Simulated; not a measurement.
# Cd4In8S16, a composed functional: a self-consistent calculation at fixed positions

Program: an electronic-structure code (development build), plane waves with its own PAW datasets. The cell is strained, with displaced atoms. It was generated, and needn't be a real material.

## Input

Lengths are in Å, energies in eV and positions fractional. Keys for the starting density, mixing and convergence are left out.

```yaml
crystal:
  lattice:
    - [-5.329019, -0.180132, 5.399157]
    - [5.331507, 0.078844, 5.401645]
    - [0.258976, 10.783905, -0.101288]
  atoms:
    - { symbol: Cd, position: [0.008791, 0.013215, 0.00356] }
    - { symbol: Cd, position: [0.504385, 0.528948, 0.494262] }
    - { symbol: Cd, position: [0.979244, 0.512257, 0.251646] }
    - { symbol: Cd, position: [0.502169, 0.013962, 0.771276] }
    - { symbol: In, position: [0.003421, 0.248708, 0.636254] }
    - { symbol: In, position: [0.512786, 0.748617, 0.104108] }
    - { symbol: In, position: [0.263302, 0.468402, 0.877255] }
    - { symbol: In, position: [0.801769, 0.000886, 0.370796] }
    - { symbol: In, position: [0.267747, 0.975432, 0.391183] }
    - { symbol: In, position: [0.730197, 0.505312, 0.885775] }
    - { symbol: In, position: [0.017892, 0.748459, 0.630372] }
    - { symbol: In, position: [0.482812, 0.262392, 0.131498] }
    - { symbol: S, position: [0.97385, 0.758732, 0.373685] }
    - { symbol: S, position: [0.509121, 0.277037, 0.874622] }
    - { symbol: S, position: [0.252023, 0.008196, 0.116222] }
    - { symbol: S, position: [0.769284, 0.488637, 0.620127] }
    - { symbol: S, position: [0.266526, 0.498039, 0.107486] }
    - { symbol: S, position: [0.792976, 0.013837, 0.638615] }
    - { symbol: S, position: [0.001188, 0.250604, 0.849972] }
    - { symbol: S, position: [0.49192, 0.785194, 0.366813] }
    - { symbol: S, position: [0.206422, 0.993348, 0.621833] }
    - { symbol: S, position: [0.690416, 0.51043, 0.109902] }
    - { symbol: S, position: [0.982898, 0.724139, 0.876328] }
    - { symbol: S, position: [0.502669, 0.203615, 0.372173] }
    - { symbol: S, position: [0.014822, 0.228964, 0.348334] }
    - { symbol: S, position: [0.512461, 0.725638, 0.890314] }
    - { symbol: S, position: [0.203645, 0.478936, 0.607601] }
    - { symbol: S, position: [0.749111, 0.993746, 0.124425] }
kpoints:
  mp_grid: { grid: [3, 3, 2], shift: [0.0, 0.5, 0.5] }
magnetization:
  spin_polarized: false
scf:
  occupations: { method: methfessel_paxton, width: 0.0411 }
  lower_state_search: "off"
hamiltonian:
  pseudopotentials: { kind: paw }
  xc: { exchange: r2scan, correlation: pbe }
basis:
  ecutwfc: 500
```

## Result

- Free energy: -92475.2567 eV per cell, -3302.6877 eV per atom (its zero depends on the PAW datasets)
- Energy extrapolated to zero smearing: -92475.2567 eV per cell
- Valence electrons: 280
- k-points at the start of the run: 9
- Spin: not polarised

Electrons near each atom are the smooth valence density's integral over a sphere (radii in Å: Cd 1.40, In 1.40, S 1.32). The spheres may overlap, only waves up to 11 Å⁻¹ are summed, and the values aren't ionic charges.

| Atom | Electrons |
|---|---|
| Cd 1 | 19.05 |
| Cd 2 | 18.76 |
| Cd 3 | 18.80 |
| Cd 4 | 18.73 |
| In 5 | 11.74 |
| In 6 | 11.62 |
| In 7 | 11.41 |
| In 8 | 11.52 |
| In 9 | 11.50 |
| In 10 | 11.54 |
| In 11 | 11.43 |
| In 12 | 11.41 |
| S 13 | 5.62 |
| S 14 | 5.64 |
| S 15 | 5.56 |
| S 16 | 5.45 |
| S 17 | 5.48 |
| S 18 | 5.42 |
| S 19 | 5.56 |
| S 20 | 5.57 |
| S 21 | 5.54 |
| S 22 | 5.68 |
| S 23 | 5.37 |
| S 24 | 5.38 |
| S 25 | 5.48 |
| S 26 | 5.64 |
| S 27 | 5.47 |
| S 28 | 5.42 |

Long-wave Fourier components of the smooth valence density, as the integral over the cell of the density times exp(-iG·r), in electrons:

| h k l | d, Å | Re | Im |
|---|---|---|---|
| 0 0 1 | 10.773 | 5.55 | 0.38 |
| 0 1 0 | 7.588 | 0.52 | 0.39 |
| 1 0 0 | 7.579 | 2.33 | 1.06 |
| 1 0 -1 | 6.342 | -9.05 | 3.42 |
| 0 1 1 | 6.266 | 7.10 | -2.57 |
| 0 1 -1 | 6.143 | -4.31 | -7.43 |
| 1 0 1 | 6.064 | -4.09 | -0.32 |
| 1 1 0 | 5.400 | 3.06 | -6.41 |
| 0 0 2 | 5.386 | 3.98 | 5.30 |
| 1 -1 0 | 5.326 | 11.2 | -1.42 |
| 1 -1 -1 | 4.868 | 9.61 | 1.74 |
| 1 1 -1 | 4.864 | -2.84 | 1.46 |
| 1 1 1 | 4.791 | -4.52 | 0.32 |
| 1 -1 1 | 4.685 | 5.04 | -1.44 |

This state isn't known to be the ground state.
